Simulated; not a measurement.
# Hg2Ca2, HSE06 with spin-orbit coupling: a self-consistent calculation at fixed positions

Program: an electronic-structure code (development build), plane waves with its own PAW datasets. The cell is a known structure type with other elements put in, at an estimated volume. It was generated, and needn't be a real material.

## Input

Lengths are in Å, energies in eV and positions fractional. Keys for the starting density, mixing and convergence are left out.

```yaml
crystal:
  lattice:
    - [0.0, 4.153933, 0.0]
    - [4.153933, 0.0, 0.0]
    - [2.076967, 2.076967, -6.185501]
  atoms:
    - { symbol: Hg, position: [0.111, 0.111, 0.778] }
    - { symbol: Hg, position: [0.889, 0.889, 0.222] }
    - { symbol: Ca, position: [0.323, 0.323, 0.354] }
    - { symbol: Ca, position: [0.677, 0.677, 0.646] }
kpoints:
  mp_grid: { grid: [3, 3, 2], shift: [0, 0, 0] }
magnetization:
  noncollinear: true
  spin_orbit: true
scf:
  occupations: { method: gaussian, width: 0.0182 }
hamiltonian:
  pseudopotentials: { kind: paw_fr }
  xc: hse06
basis:
  ecutwfc: 420
```

## Result

The hybrid ran on the mesh above. Its free energy and density were then corrected to a 5×5×3 mesh, by adding the change that a PBE run showed between the two meshes.

- Free energy: -31299.3360 eV per cell, -7824.8340 eV per atom (its zero depends on the PAW datasets)
- Valence electrons: 60
- k-points at the start of the run: 8
- Spin: spinor wavefunctions, with every site's spin moment under 0.01 μB

Electrons near each atom are the smooth valence density's integral over a sphere (radii in Å: Hg 1.40, Ca 1.40). The spheres may overlap, only waves up to 11 Å⁻¹ are summed, and the values aren't ionic charges.

| Atom | Electrons |
|---|---|
| Hg 1 | 18.78 |
| Hg 2 | 18.78 |
| Ca 3 | 8.57 |
| Ca 4 | 8.57 |

Long-wave Fourier components of the smooth valence density, as its integral over the cell times exp(-iG·r), in electrons:

| h k l | d, Å | Re | Im |
|---|---|---|---|
| 0 0 1 | 6.186 | -4.03 | 0.00 |
| 0 1 0 | 3.938 | 17.1 | 0.00 |
| 0 1 1 | 3.938 | 17.1 | 0.00 |
| 1 0 0 | 3.938 | 17.1 | 0.00 |
| 1 0 1 | 3.938 | 17.1 | 0.00 |
| 0 0 2 | 3.093 | -27.0 | 0.00 |
| 1 1 1 | 2.937 | 35.4 | 0.00 |
| 1 -1 0 | 2.937 | 35.4 | 0.00 |
| 0 1 2 | 2.926 | -1.56 | 0.00 |
| 0 1 -1 | 2.926 | -1.56 | 0.00 |
| 1 0 2 | 2.926 | -1.56 | 0.00 |
| 1 0 -1 | 2.926 | -1.56 | 0.00 |
| 1 1 0 | 2.653 | -2.35 | 0.00 |
| 1 1 2 | 2.653 | -2.36 | 0.00 |

This state isn't known to be the ground state.
